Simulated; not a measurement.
# TbIn3, r2SCAN: a self-consistent calculation at fixed positions

Program: an electronic-structure code (development build), plane waves with its own PAW datasets. The cell is a known structure type with other elements put in, then strained and with its atoms displaced. It was generated, and needn't be a real material.

## Input

Lengths are in Å, energies in eV and positions fractional. Keys for the starting density, mixing and convergence are left out.

```yaml
crystal:
  lattice:
    - [4.639214, 0.015822, -0.000111]
    - [0.015822, 4.613804, -0.007688]
    - [-0.000111, -0.007688, 4.653658]
  atoms:
    - { symbol: Tb, position: [0.072354, 0.963246, 0.010921] }
    - { symbol: In, position: [0.004676, 0.482218, 0.505578] }
    - { symbol: In, position: [0.503676, 0.987727, 0.533665] }
    - { symbol: In, position: [0.507256, 0.534622, 0.977097] }
kpoints:
  mp_grid: { grid: [4, 4, 4], shift: [0.5, 0.0, 0.5] }
magnetization:
  spin_polarized: false
scf:
  occupations: { method: gaussian, width: 0.0534 }
  lower_state_search: standard
hamiltonian:
  pseudopotentials: { kind: paw }
  xc: r2scan
basis:
  ecutwfc: 500
```

## Result

- Free energy: -26788.2418 eV per cell, -6697.0604 eV per atom (its zero depends on the PAW datasets)
- Energy extrapolated to zero smearing: -26788.2403 eV per cell
- Valence electrons: 58
- k-points at the start of the run: 32
- Spin: not polarised

Electrons near each atom are the smooth valence density's integral over a sphere (radii in Å: Tb 1.40, In 1.40). The spheres may overlap, only waves up to 11 Å⁻¹ are summed, and the values aren't ionic charges.

| Atom | Electrons |
|---|---|
| Tb 1 | 16.86 |
| In 2 | 11.47 |
| In 3 | 11.51 |
| In 4 | 11.53 |

Long-wave Fourier components of the smooth valence density, as its integral over the cell times exp(-iG·r), in electrons:

| h k l | d, Å | Re | Im |
|---|---|---|---|
| 0 0 1 | 4.654 | 4.98 | 2.88 |
| 1 0 0 | 4.639 | 3.35 | -6.21 |
| 0 1 0 | 4.614 | 4.74 | 5.26 |
| 1 0 -1 | 3.285 | 3.20 | -1.65 |
| 1 0 1 | 3.285 | 2.32 | -8.35 |
| 1 1 0 | 3.283 | 3.59 | -5.97 |
| 0 1 -1 | 3.282 | 4.35 | 5.40 |
| 0 1 1 | 3.271 | 4.03 | 4.34 |
| 1 -1 0 | 3.260 | 1.29 | -4.44 |
| 1 1 -1 | 2.685 | 29.9 | -1.73 |
| 1 1 1 | 2.679 | 30.2 | -4.57 |
| 1 -1 1 | 2.673 | 27.1 | -8.30 |
| 1 -1 -1 | 2.667 | 28.6 | -5.79 |
| 0 0 2 | 2.327 | 25.6 | -2.37 |

This state isn't known to be the ground state.
